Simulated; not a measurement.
# B4Tb2, PBE: a self-consistent calculation at fixed positions

Program: an electronic-structure code (development build), plane waves with its own PAW datasets. The cell matches entry 1510844 of the Crystallography Open Database, at 0.979 times its volume per atom.

## Input

Lengths are in Å, energies in eV and positions fractional. Keys for the starting density, mixing and convergence are left out.

```yaml
crystal:
  lattice:
    - [3.27320366, 0.0, 0.0]
    - [-1.63660183, 2.83467798, 0.0]
    - [0.0, 0.0, 7.72310433]
  atoms:
    - { symbol: B, position: [0.3333, 0.6667, 0.25] }
    - { symbol: B, position: [0.3333, 0.6667, 0.75] }
    - { symbol: B, position: [0.6666, 0.3333, 0.25] }
    - { symbol: B, position: [0.6666, 0.3333, 0.75] }
    - { symbol: Tb, position: [0.0, 0.0, 0.0] }
    - { symbol: Tb, position: [0.0, 0.0, 0.5] }
kpoints:
  mp_grid: { grid: [6, 6, 3], shift: [0.0, 0.0, 0.0] }
magnetization:
  spin_polarized: true
scf:
  occupations: { method: fermi_dirac }
hamiltonian:
  pseudopotentials: { kind: paw }
  xc: pbe
basis:
  ecutwfc: 420
```

## Result

- Free energy: -20514.6181 eV per cell, -3419.1030 eV per atom (its zero depends on the PAW datasets)
- Energy extrapolated to zero smearing: -20514.4846 eV per cell
- Valence electrons: 50
- k-points at the start of the run: 26
- Spin: collinear
- Total spin moment of the cell: about 12.4 μB

Electrons near each atom are the smooth valence density's integral over a sphere (radii in Å: B 1.15, Tb 1.40). The spheres may overlap, only waves up to 11 Å⁻¹ are summed, and the values aren't ionic charges. The spin moments are the program's own, from other spheres that don't overlap.

| Atom | Electrons | Spin moment, μB |
|---|---|---|
| B 1 | 2.98 | 0.00 |
| B 2 | 2.98 | 0.00 |
| B 3 | 2.98 | 0.00 |
| B 4 | 2.98 | 0.00 |
| Tb 5 | 16.98 | 6.08 |
| Tb 6 | 16.98 | 6.08 |

Long-wave Fourier components of the smooth valence density, as its integral over the cell times exp(-iG·r), in electrons:

| h k l | d, Å | Re | Im |
|---|---|---|---|
| 0 0 2 | 3.862 | 19.6 | 0.00 |
| 0 1 0 | 2.835 | 19.3 | 0.00 |
| 1 0 0 | 2.835 | 19.3 | 0.00 |
| 1 -1 0 | 2.835 | 19.3 | 0.00 |
| 0 1 2 | 2.285 | 19.3 | 0.00 |
| 0 1 -2 | 2.285 | 19.3 | 0.00 |
| 1 0 2 | 2.285 | 19.3 | 0.00 |
| 1 0 -2 | 2.285 | 19.3 | 0.00 |
| 1 -1 2 | 2.285 | 19.3 | 0.00 |
| 1 -1 -2 | 2.285 | 19.3 | 0.00 |
| 0 0 4 | 1.931 | 15.8 | 0.00 |
| 1 1 0 | 1.637 | 11.3 | 0.00 |
| 1 -2 0 | 1.637 | 11.3 | 0.00 |
| 2 -1 0 | 1.637 | 11.3 | 0.00 |

This state isn't known to be the ground state. An open f shell has many self-consistent states, and a run often ends in a higher one.
